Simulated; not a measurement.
# Y3Ag3Mg3, a composed functional: a self-consistent calculation at fixed positions

Program: an electronic-structure code (development build), plane waves with its own PAW datasets. The cell is strained, with displaced atoms. It was generated, and needn't be a real material.

## Input

Lengths are in Å, energies in eV and positions fractional. Keys for the starting density, mixing and convergence are left out.

```yaml
crystal:
  lattice:
    - [4.003163, 6.958561, 0.005452]
    - [-3.916692, 6.908637, -0.02525]
    - [0.016583, -0.006174, 4.28338]
  atoms:
    - { symbol: "Y", position: [0.619422, 0.397322, 0.507608] }
    - { symbol: "Y", position: [0.428987, 0.99712, 0.484373] }
    - { symbol: "Y", position: [0.024014, 0.597766, 0.536052] }
    - { symbol: Ag, position: [0.352057, 0.313152, 0.998207] }
    - { symbol: Ag, position: [0.639827, 0.67749, 0.984418] }
    - { symbol: Ag, position: [0.027238, 0.991982, 0.518879] }
    - { symbol: Mg, position: [0.254251, 0.746402, 0.999248] }
    - { symbol: Mg, position: [0.772026, 0.995124, 0.056678] }
    - { symbol: Mg, position: [0.989453, 0.277612, 0.042412] }
kpoints:
  mp_grid: { grid: [2, 2, 3], shift: [0, 0, 0] }
magnetization:
  spin_polarized: false
scf:
  occupations: { method: fermi_dirac }
hamiltonian:
  pseudopotentials: { kind: paw }
  xc: { exchange: pbesol, correlation: pbesol, exx: { coeff: 0.11 } }
basis:
  ecutwfc: 420
```

## Result

The hybrid ran on the mesh above. Its free energy and density were then corrected to a 3×3×4 mesh, by adding the change that a PBEsol run showed between the two meshes.

- Free energy: -39746.5503 eV per cell, -4416.2834 eV per atom (its zero depends on the PAW datasets)
- Valence electrons: 120
- k-points at the start of the run: 8
- Spin: not polarised

Electrons near each atom are the smooth valence density's integral over a sphere (radii in Å: Y 1.40, Ag 1.40, Mg 1.40). The spheres may overlap, only waves up to 11 Å⁻¹ are summed, and the values aren't ionic charges.

| Atom | Electrons |
|---|---|
| Y 1 | 8.68 |
| Y 2 | 8.69 |
| Y 3 | 8.67 |
| Ag 4 | 18.08 |
| Ag 5 | 18.10 |
| Ag 6 | 18.11 |
| Mg 7 | 8.90 |
| Mg 8 | 8.88 |
| Mg 9 | 8.86 |

Long-wave Fourier components of the smooth valence density, as its integral over the cell times exp(-iG·r), in electrons:

| h k l | d, Å | Re | Im |
|---|---|---|---|
| 1 1 0 | 6.933 | 4.73 | -1.72 |
| 1 0 0 | 6.914 | -0.20 | -2.08 |
| 0 1 0 | 6.840 | 4.69 | 0.81 |
| 0 0 1 | 4.283 | 17.8 | -0.19 |
| 2 1 0 | 4.014 | 31.0 | 0.06 |
| 1 2 0 | 3.970 | 26.9 | 6.34 |
| 1 -1 0 | 3.960 | 23.9 | 0.08 |
| 1 0 1 | 3.650 | -17.3 | 1.22 |
| 1 1 -1 | 3.649 | -16.5 | -0.77 |
| 0 1 -1 | 3.644 | -12.7 | 2.97 |
| 1 1 1 | 3.639 | -15.0 | 0.88 |
| 1 0 -1 | 3.633 | -21.2 | 1.20 |
| 0 1 1 | 3.617 | -20.2 | -3.70 |
| 2 2 0 | 3.467 | -0.01 | -4.38 |

This state isn't known to be the ground state.
